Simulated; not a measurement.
# Rb3F6Tl, a composed functional: a self-consistent calculation at fixed positions

Program: an electronic-structure code (development build), plane waves with its own PAW datasets. The cell is a known structure type with other elements put in, then strained and with its atoms displaced. It was generated, and needn't be a real material.

## Input

Lengths are in Å, energies in eV and positions fractional. Keys for the starting density, mixing and convergence are left out.

```yaml
crystal:
  lattice:
    - [-0.008652, 4.677765, 4.684511]
    - [4.66533, -0.002355, 4.678214]
    - [4.668759, 4.674897, -0.005784]
  atoms:
    - { symbol: Rb, position: [0.507392, 0.491072, 0.509548] }
    - { symbol: F, position: [0.775634, 0.223057, 0.219517] }
    - { symbol: F, position: [0.220473, 0.760158, 0.243884] }
    - { symbol: F, position: [0.220218, 0.769283, 0.772194] }
    - { symbol: F, position: [0.767738, 0.252233, 0.780831] }
    - { symbol: F, position: [0.208592, 0.242712, 0.785424] }
    - { symbol: F, position: [0.767327, 0.763898, 0.243947] }
    - { symbol: Tl, position: [0.009799, 0.998635, 0.012466] }
    - { symbol: Rb, position: [0.249441, 0.260973, 0.249916] }
    - { symbol: Rb, position: [0.74888, 0.749798, 0.746895] }
kpoints:
  mp_grid: { grid: [4, 4, 4], shift: [0.0, 0.0, 0.0] }
magnetization:
  spin_polarized: false
scf:
  occupations: { method: tetrahedron }
  lower_state_search: "off"
hamiltonian:
  pseudopotentials: { kind: paw }
  xc:
    exchange: { pbe: { weight: 1.0, kappa: 1.1, mu: 0.1936 } }
    correlation: pbesol
basis:
  ecutwfc: 420
```

## Result

- Free energy: -26067.0407 eV per cell, -2606.7041 eV per atom (its zero depends on the PAW datasets)
- Valence electrons: 82
- k-points at the start of the run: 36
- Spin: not polarised

Electrons near each atom are the smooth valence density's integral over a sphere (radii in Å: Rb 1.40, F 0.96, Tl 1.40). The spheres may overlap, only waves up to 11 Å⁻¹ are summed, and the values aren't ionic charges.

| Atom | Electrons |
|---|---|
| Rb 1 | 7.58 |
| F 2 | 6.72 |
| F 3 | 6.71 |
| F 4 | 6.68 |
| F 5 | 6.68 |
| F 6 | 6.71 |
| F 7 | 6.68 |
| Tl 8 | 11.48 |
| Rb 9 | 7.43 |
| Rb 10 | 7.43 |

Long-wave Fourier components of the smooth valence density, as its integral over the cell times exp(-iG·r), in electrons:

| h k l | d, Å | Re | Im |
|---|---|---|---|
| 1 0 0 | 5.408 | 10.0 | 0.02 |
| 0 0 1 | 5.404 | 8.64 | -0.58 |
| 0 1 0 | 5.399 | 5.99 | -0.25 |
| 1 1 1 | 5.395 | 10.5 | -1.11 |
| 1 1 0 | 4.684 | 16.7 | -0.30 |
| 1 0 1 | 4.678 | 16.7 | -1.36 |
| 0 1 1 | 4.671 | 16.8 | -3.97 |
| 1 0 -1 | 3.312 | 11.3 | -0.24 |
| 2 1 1 | 3.310 | 11.2 | -1.08 |
| 0 1 -1 | 3.310 | 10.3 | -0.49 |
| 1 -1 0 | 3.307 | 10.6 | -0.30 |
| 1 1 2 | 3.304 | 11.1 | -2.92 |
| 1 2 1 | 3.303 | 10.3 | -3.00 |
| 2 1 0 | 2.826 | 3.37 | -0.99 |

This state isn't known to be the ground state.
